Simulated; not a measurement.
# Sn2Se8Cu4Zn2, r2SCAN: a self-consistent calculation at fixed positions

Program: an electronic-structure code (development build), plane waves with its own PAW datasets. The cell is strained, with displaced atoms. It was generated, and needn't be a real material.

## Input

Lengths are in Å, energies in eV and positions fractional. Keys for the starting density, mixing and convergence are left out.

```yaml
crystal:
  lattice:
    - [-3.135366, 8.569256, 5.786749]
    - [5.853859, -0.082813, -0.084503]
    - [2.969739, 2.757523, -5.720996]
  atoms:
    - { symbol: Sn, position: [0.289425, 0.524293, 0.210028] }
    - { symbol: Sn, position: [0.752051, 0.571548, 0.745204] }
    - { symbol: Se, position: [0.334104, 0.66647, 0.542207] }
    - { symbol: Se, position: [0.798846, 0.624539, 0.076133] }
    - { symbol: Se, position: [0.189257, 0.913434, 0.919392] }
    - { symbol: Se, position: [0.679543, 0.932085, 0.367914] }
    - { symbol: Se, position: [0.030521, 0.142723, 0.276466] }
    - { symbol: Se, position: [0.595263, 0.167189, 0.778979] }
    - { symbol: Se, position: [0.440072, 0.357158, 0.191899] }
    - { symbol: Se, position: [0.908781, 0.29547, 0.669112] }
    - { symbol: Cu, position: [0.400852, 0.267813, 0.839811], spin: 1.0 }
    - { symbol: Cu, position: [0.889301, 0.278903, 0.388036], spin: 1.0 }
    - { symbol: Cu, position: [0.135355, 0.75715, 0.646938], spin: 1.0 }
    - { symbol: Cu, position: [0.595957, 0.701799, 0.148407], spin: 1.0 }
    - { symbol: Zn, position: [0.989854, 0.024454, 0.003471] }
    - { symbol: Zn, position: [0.495995, 0.961727, 0.541822] }
kpoints:
  mp_grid: { grid: [2, 4, 3], shift: [0.5, 0.5, 0.5] }
magnetization:
  spin_polarized: true
scf:
  occupations: { method: fermi_dirac, width: 0.0544 }
hamiltonian:
  pseudopotentials: { kind: paw }
  xc: r2scan
basis:
  ecutwfc: 500
```

## Result

- Free energy: -89080.0120 eV per cell, -5567.5008 eV per atom (its zero depends on the PAW datasets)
- Energy extrapolated to zero smearing: -89080.0113 eV per cell
- Valence electrons: 256
- k-points at the start of the run: 12
- Spin: collinear, with every site's spin moment under 0.01 μB

Electrons near each atom are the smooth valence density's integral over a sphere (radii in Å: Sn 1.40, Se 1.40, Cu 1.40, Zn 1.40). The spheres may overlap, only waves up to 11 Å⁻¹ are summed, and the values aren't ionic charges.

| Atom | Electrons |
|---|---|
| Sn 1 | 12.34 |
| Sn 2 | 12.30 |
| Se 3 | 15.37 |
| Se 4 | 15.22 |
| Se 5 | 15.07 |
| Se 6 | 15.10 |
| Se 7 | 15.13 |
| Se 8 | 15.24 |
| Se 9 | 15.54 |
| Se 10 | 15.49 |
| Cu 11 | 18.34 |
| Cu 12 | 19.13 |
| Cu 13 | 18.21 |
| Cu 14 | 18.74 |
| Zn 15 | 11.48 |
| Zn 16 | 11.71 |

Long-wave Fourier components of the smooth valence density, as its integral over the cell times exp(-iG·r), in electrons:

| h k l | d, Å | Re | Im |
|---|---|---|---|
| 1 0 0 | 10.183 | -9.80 | 7.92 |
| 0 0 1 | 6.273 | -1.15 | -1.04 |
| 1 0 -1 | 5.693 | -23.8 | -3.08 |
| 1 -1 -1 | 5.266 | 2.81 | -1.48 |
| 0 1 0 | 5.143 | 0.55 | -5.37 |
| 2 0 0 | 5.092 | 8.98 | 11.2 |
| 1 -1 0 | 5.090 | 1.77 | 7.38 |
| 1 0 1 | 5.047 | 6.53 | -1.73 |
| 0 1 1 | 5.034 | -1.63 | 11.3 |
| 2 -1 -1 | 4.387 | 9.50 | 4.29 |
| 2 0 -1 | 4.242 | -7.28 | -0.87 |
| 1 1 0 | 4.215 | 24.2 | -12.7 |
| 2 -1 0 | 4.128 | -27.7 | 7.04 |
| 1 1 1 | 4.012 | -27.3 | 11.0 |

This state isn't known to be the ground state.
